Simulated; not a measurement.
# Ag8S4, r2SCAN: a self-consistent calculation at fixed positions

Program: an electronic-structure code (development build), plane waves with its own PAW datasets. The cell matches entry 4329109 of the Crystallography Open Database, at 1.044 times its volume per atom.

## Input

Lengths are in Å, energies in eV and positions fractional. Keys for the starting density, mixing and convergence are left out.

```yaml
crystal:
  lattice:
    - [4.150789, 0.0, 0.0]
    - [0.0, 5.834536, 0.0]
    - [-0.538477, 0.0, 8.066751]
  atoms:
    - { symbol: Ag, position: [0.7402, 0.0326, 0.2921] }
    - { symbol: Ag, position: [0.7598, 0.5326, 0.2079] }
    - { symbol: Ag, position: [0.2598, 0.9674, 0.7079] }
    - { symbol: Ag, position: [0.2402, 0.4674, 0.7921] }
    - { symbol: Ag, position: [0.2564, 0.2962, 0.4303] }
    - { symbol: Ag, position: [0.2436, 0.7962, 0.0697] }
    - { symbol: Ag, position: [0.7436, 0.7038, 0.5697] }
    - { symbol: Ag, position: [0.7564, 0.2038, 0.9303] }
    - { symbol: S, position: [0.224, 0.266, 0.1068] }
    - { symbol: S, position: [0.276, 0.766, 0.3932] }
    - { symbol: S, position: [0.776, 0.734, 0.8932] }
    - { symbol: S, position: [0.724, 0.234, 0.6068] }
kpoints:
  mp_grid: { grid: [4, 3, 3], shift: [0.0, 0.5, 0.5] }
magnetization:
  spin_polarized: false
scf:
  occupations: { method: fermi_dirac, width: 0.0171 }
  lower_state_search: "off"
hamiltonian:
  pseudopotentials: { kind: paw }
  xc: r2scan
basis:
  ecutwfc: 500
```

## Result

- Free energy: -64454.1200 eV per cell, -5371.1767 eV per atom (its zero depends on the PAW datasets)
- Energy extrapolated to zero smearing: -64454.1199 eV per cell
- Valence electrons: 176
- k-points at the start of the run: 14
- Spin: not polarised

Electrons near each atom are the smooth valence density's integral over a sphere (radii in Å: Ag 1.40, S 1.32). The spheres may overlap, only waves up to 11 Å⁻¹ are summed, and the values aren't ionic charges.

| Atom | Electrons |
|---|---|
| Ag 1 | 18.05 |
| Ag 2 | 18.05 |
| Ag 3 | 18.05 |
| Ag 4 | 18.05 |
| Ag 5 | 18.19 |
| Ag 6 | 18.19 |
| Ag 7 | 18.19 |
| Ag 8 | 18.19 |
| S 9 | 5.45 |
| S 10 | 5.45 |
| S 11 | 5.45 |
| S 12 | 5.45 |

Long-wave Fourier components of the smooth valence density, as its integral over the cell times exp(-iG·r), in electrons:

| h k l | d, Å | Re | Im |
|---|---|---|---|
| 0 1 1 | 4.728 | -1.19 | 0.00 |
| 0 1 -1 | 4.728 | -1.19 | 0.00 |
| 0 0 2 | 4.033 | -9.82 | 0.00 |
| 1 0 -1 | 3.788 | -17.5 | 0.00 |
| 1 0 1 | 3.588 | 26.8 | 0.00 |
| 1 1 0 | 3.377 | -2.86 | 0.00 |
| 1 -1 0 | 3.377 | -2.86 | 0.00 |
| 0 1 2 | 3.318 | 33.4 | 0.00 |
| 0 1 -2 | 3.318 | -33.4 | 0.00 |
| 1 1 -1 | 3.177 | 33.5 | 0.00 |
| 1 -1 -1 | 3.177 | -33.5 | 0.00 |
| 1 1 1 | 3.057 | 33.8 | 0.00 |
| 1 -1 1 | 3.057 | -33.8 | 0.00 |
| 0 2 0 | 2.917 | -5.67 | 0.00 |

This state isn't known to be the ground state.
